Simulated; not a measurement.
# O8C4H4, BLYP: a self-consistent calculation at fixed positions

Program: an electronic-structure code (development build), plane waves with its own PAW datasets. The cell is strained, with displaced atoms. It was generated, and needn't be a real material.

## Input

Lengths are in Å, energies in eV and positions fractional. Keys for the starting density, mixing and convergence are left out.

```yaml
crystal:
  lattice:
    - [5.197704, 0.107261, 0.05955]
    - [0.119899, 6.043278, -0.089766]
    - [-2.276701, -0.121257, 4.858763]
  atoms:
    - { symbol: O, position: [0.317336, 0.601673, 0.172082] }
    - { symbol: O, position: [0.669349, 0.111689, 0.335918] }
    - { symbol: O, position: [0.672757, 0.405495, 0.829952] }
    - { symbol: O, position: [0.317556, 0.886612, 0.676801] }
    - { symbol: O, position: [0.157355, 0.394729, 0.802024] }
    - { symbol: O, position: [0.839117, 0.891242, 0.713298] }
    - { symbol: O, position: [0.836191, 0.622414, 0.19941] }
    - { symbol: O, position: [0.153028, 0.114749, 0.284561] }
    - { symbol: C, position: [0.347259, 0.506872, 0.999255] }
    - { symbol: C, position: [0.64351, 0.995969, 0.489809] }
    - { symbol: C, position: [0.646258, 0.490314, 0.004221] }
    - { symbol: C, position: [0.361926, 0.01233, 0.501294] }
    - { symbol: H, position: [0.009289, 0.405804, 0.808203] }
    - { symbol: H, position: [0.993188, 0.891601, 0.676589] }
    - { symbol: H, position: [0.99699, 0.610299, 0.199416] }
    - { symbol: H, position: [0.998486, 0.100617, 0.310715] }
kpoints:
  mp_grid: { grid: [4, 3, 4], shift: [0.0, 0.0, 0.0] }
magnetization:
  spin_polarized: false
scf:
  occupations: { method: tetrahedron }
  lower_state_search: "off"
hamiltonian:
  pseudopotentials: { kind: paw }
  xc: blyp
total_charge: -2
basis:
  ecutwfc: 420
```

## Result

- Free energy: -5606.0722 eV per cell, -350.3795 eV per atom (its zero depends on the PAW datasets)
- Valence electrons: 70
- k-points at the start of the run: 26
- Spin: not polarised

Electrons near each atom are the smooth valence density's integral over a sphere (radii in Å: O 0.95, C 1.06, H 0.66). The spheres may overlap, only waves up to 11 Å⁻¹ are summed, and the values aren't ionic charges.

| Atom | Electrons |
|---|---|
| O 1 | 6.23 |
| O 2 | 6.19 |
| O 3 | 6.28 |
| O 4 | 5.90 |
| O 5 | 6.33 |
| O 6 | 6.13 |
| O 7 | 6.21 |
| O 8 | 6.14 |
| C 9 | 6.19 |
| C 10 | 5.87 |
| C 11 | 6.13 |
| C 12 | 5.13 |
| H 13 | 1.70 |
| H 14 | 1.29 |
| H 15 | 1.49 |
| H 16 | 1.35 |

Long-wave Fourier components of the smooth valence density, as its integral over the cell times exp(-iG·r), in electrons:

| h k l | d, Å | Re | Im |
|---|---|---|---|
| 0 1 0 | 6.037 | -0.33 | 0.46 |
| 0 0 1 | 4.883 | 0.76 | -0.09 |
| 1 0 0 | 4.731 | -2.73 | -0.14 |
| 1 0 -1 | 4.434 | 0.63 | -0.50 |
| 0 1 -1 | 3.854 | -22.3 | 0.69 |
| 1 1 0 | 3.768 | 0.10 | 0.83 |
| 0 1 1 | 3.741 | -23.4 | 0.12 |
| 1 -1 0 | 3.681 | 0.01 | 0.06 |
| 1 1 -1 | 3.663 | 6.03 | -0.86 |
| 1 -1 -1 | 3.491 | 7.02 | 0.38 |
| 0 2 0 | 3.019 | 16.2 | -0.48 |
| 1 0 1 | 2.858 | 0.72 | -0.35 |
| 1 0 -2 | 2.664 | -4.31 | 1.12 |
| 0 2 -1 | 2.603 | 31.6 | -0.77 |

This state isn't known to be the ground state.
